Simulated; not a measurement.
# SrSiI3, PBE: a self-consistent calculation at fixed positions

Program: an electronic-structure code (development build), plane waves with its own PAW datasets. The cell is a known structure type with other elements put in, at an estimated volume. It was generated, and needn't be a real material.

## Input

Lengths are in Å, energies in eV and positions fractional. Keys for the starting density, mixing and convergence are left out.

```yaml
crystal:
  lattice:
    - [5.136872, 0.0, 0.0]
    - [0.0, 5.136872, 0.0]
    - [0.0, 0.0, 5.136872]
  atoms:
    - { symbol: Sr, position: [0.0, 0.0, 0.0] }
    - { symbol: Si, position: [0.5, 0.5, 0.5] }
    - { symbol: I, position: [0.0, 0.5, 0.5] }
    - { symbol: I, position: [0.5, 0.0, 0.5] }
    - { symbol: I, position: [0.5, 0.5, 0.0] }
kpoints:
  mp_grid: { grid: [4, 4, 4], shift: [0.5, 0.5, 0.5] }
magnetization:
  spin_polarized: false
scf:
  occupations: { method: fermi_dirac }
  lower_state_search: "off"
hamiltonian:
  pseudopotentials: { kind: paw }
  xc: pbe
basis:
  ecutwfc: 420
```

## Result

- Free energy: -26719.0270 eV per cell, -5343.8054 eV per atom (its zero depends on the PAW datasets)
- Energy extrapolated to zero smearing: -26718.9507 eV per cell
- Valence electrons: 65
- k-points at the start of the run: 4
- Spin: not polarised

Electrons near each atom are the smooth valence density's integral over a sphere (radii in Å: Sr 1.40, Si 1.40, I 1.40). The spheres may overlap, only waves up to 11 Å⁻¹ are summed, and the values aren't ionic charges.

| Atom | Electrons |
|---|---|
| Sr 1 | 7.98 |
| Si 2 | 3.77 |
| I 3 | 15.27 |
| I 4 | 15.27 |
| I 5 | 15.27 |

Long-wave Fourier components of the smooth valence density, as its integral over the cell times exp(-iG·r), in electrons:

| h k l | d, Å | Re | Im |
|---|---|---|---|
| 0 0 1 | 5.137 | -9.34 | 0.00 |
| 0 1 0 | 5.137 | -9.34 | 0.00 |
| 1 0 0 | 5.137 | -9.34 | 0.00 |
| 0 1 1 | 3.632 | -4.47 | 0.00 |
| 0 1 -1 | 3.632 | -4.47 | 0.00 |
| 1 0 1 | 3.632 | -4.47 | 0.00 |
| 1 0 -1 | 3.632 | -4.47 | 0.00 |
| 1 1 0 | 3.632 | -4.47 | 0.00 |
| 1 -1 0 | 3.632 | -4.47 | 0.00 |
| 1 1 1 | 2.966 | 33.5 | 0.00 |
| 1 1 -1 | 2.966 | 33.5 | 0.00 |
| 1 -1 1 | 2.966 | 33.5 | 0.00 |
| 1 -1 -1 | 2.966 | 33.5 | 0.00 |
| 0 0 2 | 2.568 | 30.6 | 0.00 |

This state isn't known to be the ground state.
